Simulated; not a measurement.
# Ge2Lu2Ag2, r2SCAN with spin-orbit coupling: a self-consistent calculation at fixed positions

Program: an electronic-structure code (development build), plane waves with its own PAW datasets. The cell is a known structure type with other elements put in, at an estimated volume. It was generated, and needn't be a real material.

## Input

Lengths are in Å, energies in eV and positions fractional. Keys for the starting density, mixing and convergence are left out.

```yaml
crystal:
  lattice:
    - [4.473753, 0.0, 0.0]
    - [-2.236877, 3.874386, 0.0]
    - [0.0, 0.0, 6.980406]
  atoms:
    - { symbol: Ge, position: [0.3333, 0.6667, 0.279] }
    - { symbol: Ge, position: [0.6666, 0.3333, 0.779] }
    - { symbol: Lu, position: [0.0, 0.0, 0.0] }
    - { symbol: Lu, position: [0.0, 0.0, 0.5] }
    - { symbol: Ag, position: [0.3333, 0.6667, 0.685] }
    - { symbol: Ag, position: [0.6666, 0.3333, 0.185] }
kpoints:
  mp_grid: { grid: [5, 5, 3], shift: [0.0, 0.0, 0.0] }
magnetization:
  noncollinear: true
  spin_orbit: true
scf:
  occupations: { method: fermi_dirac }
hamiltonian:
  pseudopotentials: { kind: paw_fr }
  xc: r2scan
basis:
  ecutwfc: 500
```

## Result

- Free energy: -53234.0550 eV per cell, -8872.3425 eV per atom (its zero depends on the PAW datasets)
- Energy extrapolated to zero smearing: -53234.0417 eV per cell
- Valence electrons: 116
- k-points at the start of the run: 24
- Spin: spinor wavefunctions, with every site's spin moment under 0.01 μB

Electrons near each atom are the smooth valence density's integral over a sphere (radii in Å: Ge 1.40, Lu 1.40, Ag 1.40). The spheres may overlap, only waves up to 11 Å⁻¹ are summed, and the values aren't ionic charges.

| Atom | Electrons |
|---|---|
| Ge 1 | 13.09 |
| Ge 2 | 13.09 |
| Lu 3 | 22.85 |
| Lu 4 | 22.85 |
| Ag 5 | 18.29 |
| Ag 6 | 18.29 |

Long-wave Fourier components of the smooth valence density, as the integral over the cell of the density times exp(-iG·r), in electrons:

| h k l | d, Å | Re | Im |
|---|---|---|---|
| 0 1 0 | 3.874 | 13.2 | 0.00 |
| 1 0 0 | 3.874 | 13.2 | -0.01 |
| 1 -1 0 | 3.874 | 13.2 | -0.01 |
| 0 0 2 | 3.490 | -1.61 | -12.8 |
| 0 1 1 | 3.388 | -4.08 | -12.7 |
| 0 1 -1 | 3.388 | 4.08 | -12.7 |
| 1 0 1 | 3.388 | 4.07 | 12.7 |
| 1 0 -1 | 3.388 | -4.08 | 12.7 |
| 1 -1 1 | 3.388 | -4.07 | -12.7 |
| 1 -1 -1 | 3.388 | 4.08 | -12.7 |
| 0 1 2 | 2.593 | 47.1 | 4.97 |
| 0 1 -2 | 2.593 | 47.1 | -4.97 |
| 1 0 2 | 2.593 | 47.1 | 4.98 |
| 1 0 -2 | 2.593 | 47.1 | -4.97 |

This state isn't known to be the ground state.
